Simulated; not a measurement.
# SnH6K2O6, revPBE: a self-consistent calculation at fixed positions

Program: an electronic-structure code (development build), plane waves with its own PAW datasets. The cell is strained, with displaced atoms. It was generated, and needn't be a real material.

## Input

Lengths are in Å, energies in eV and positions fractional. Keys for the starting density, mixing and convergence are left out.

```yaml
crystal:
  lattice:
    - [3.257662, 1.920806, 4.235766]
    - [-3.218192, 1.941043, 4.196595]
    - [0.037261, -3.735275, 4.160217]
  atoms:
    - { symbol: Sn, position: [0.999447, 0.002023, 0.012017] }
    - { symbol: H, position: [0.23658, 0.354967, 0.800892] }
    - { symbol: H, position: [0.809702, 0.242722, 0.351778] }
    - { symbol: H, position: [0.358707, 0.798663, 0.236435] }
    - { symbol: H, position: [0.763685, 0.647514, 0.194064] }
    - { symbol: H, position: [0.202743, 0.767847, 0.630407] }
    - { symbol: H, position: [0.643268, 0.203142, 0.762565] }
    - { symbol: K, position: [0.280768, 0.30189, 0.284322] }
    - { symbol: K, position: [0.702724, 0.717432, 0.718482] }
    - { symbol: O, position: [0.29596, 0.1753, 0.787068] }
    - { symbol: O, position: [0.795984, 0.290264, 0.172466] }
    - { symbol: O, position: [0.171321, 0.804433, 0.28962] }
    - { symbol: O, position: [0.68882, 0.826022, 0.209452] }
    - { symbol: O, position: [0.208025, 0.701767, 0.816493] }
    - { symbol: O, position: [0.819117, 0.207998, 0.689151] }
kpoints:
  mp_grid: { grid: [4, 4, 4], shift: [0.5, 0.5, 0.5] }
magnetization:
  spin_polarized: false
scf:
  occupations: { method: cold, width: 0.0212 }
  lower_state_search: "off"
hamiltonian:
  pseudopotentials: { kind: paw }
  xc: revpbe
basis:
  ecutwfc: 420
```

## Result

- Free energy: -12624.2580 eV per cell, -841.6172 eV per atom (its zero depends on the PAW datasets)
- Energy extrapolated to zero smearing: -12624.2580 eV per cell
- Valence electrons: 74
- k-points at the start of the run: 32
- Spin: not polarised

Electrons near each atom are the smooth valence density's integral over a sphere (radii in Å: Sn 1.40, H 0.66, K 1.40, O 0.95). The spheres may overlap, only waves up to 11 Å⁻¹ are summed, and the values aren't ionic charges.

| Atom | Electrons |
|---|---|
| Sn 1 | 12.91 |
| H 2 | 1.06 |
| H 3 | 1.05 |
| H 4 | 0.99 |
| H 5 | 1.07 |
| H 6 | 1.00 |
| H 7 | 1.12 |
| K 8 | 7.87 |
| K 9 | 7.87 |
| O 10 | 5.88 |
| O 11 | 5.93 |
| O 12 | 5.91 |
| O 13 | 5.86 |
| O 14 | 5.85 |
| O 15 | 5.87 |

Long-wave Fourier components of the smooth valence density, as its integral over the cell times exp(-iG·r), in electrons:

| h k l | d, Å | Re | Im |
|---|---|---|---|
| 1 0 0 | 5.161 | 11.7 | -0.20 |
| 0 1 0 | 5.144 | 12.4 | -0.16 |
| 0 0 1 | 5.128 | 11.9 | -0.78 |
| 1 1 0 | 4.253 | 8.73 | -0.53 |
| 1 0 1 | 4.201 | 8.19 | -1.46 |
| 1 1 1 | 4.197 | 11.4 | -1.17 |
| 0 1 1 | 4.145 | 8.04 | -0.41 |
| 0 1 -1 | 3.272 | 8.57 | 0.99 |
| 1 0 -1 | 3.253 | 8.33 | 1.15 |
| 1 -1 0 | 3.238 | 8.30 | 1.59 |
| 1 1 -1 | 2.776 | 5.50 | 0.56 |
| 2 1 1 | 2.769 | 4.42 | -1.72 |
| 1 -1 1 | 2.751 | 6.47 | -0.60 |
| 1 2 1 | 2.747 | 3.91 | -1.95 |

This state isn't known to be the ground state.
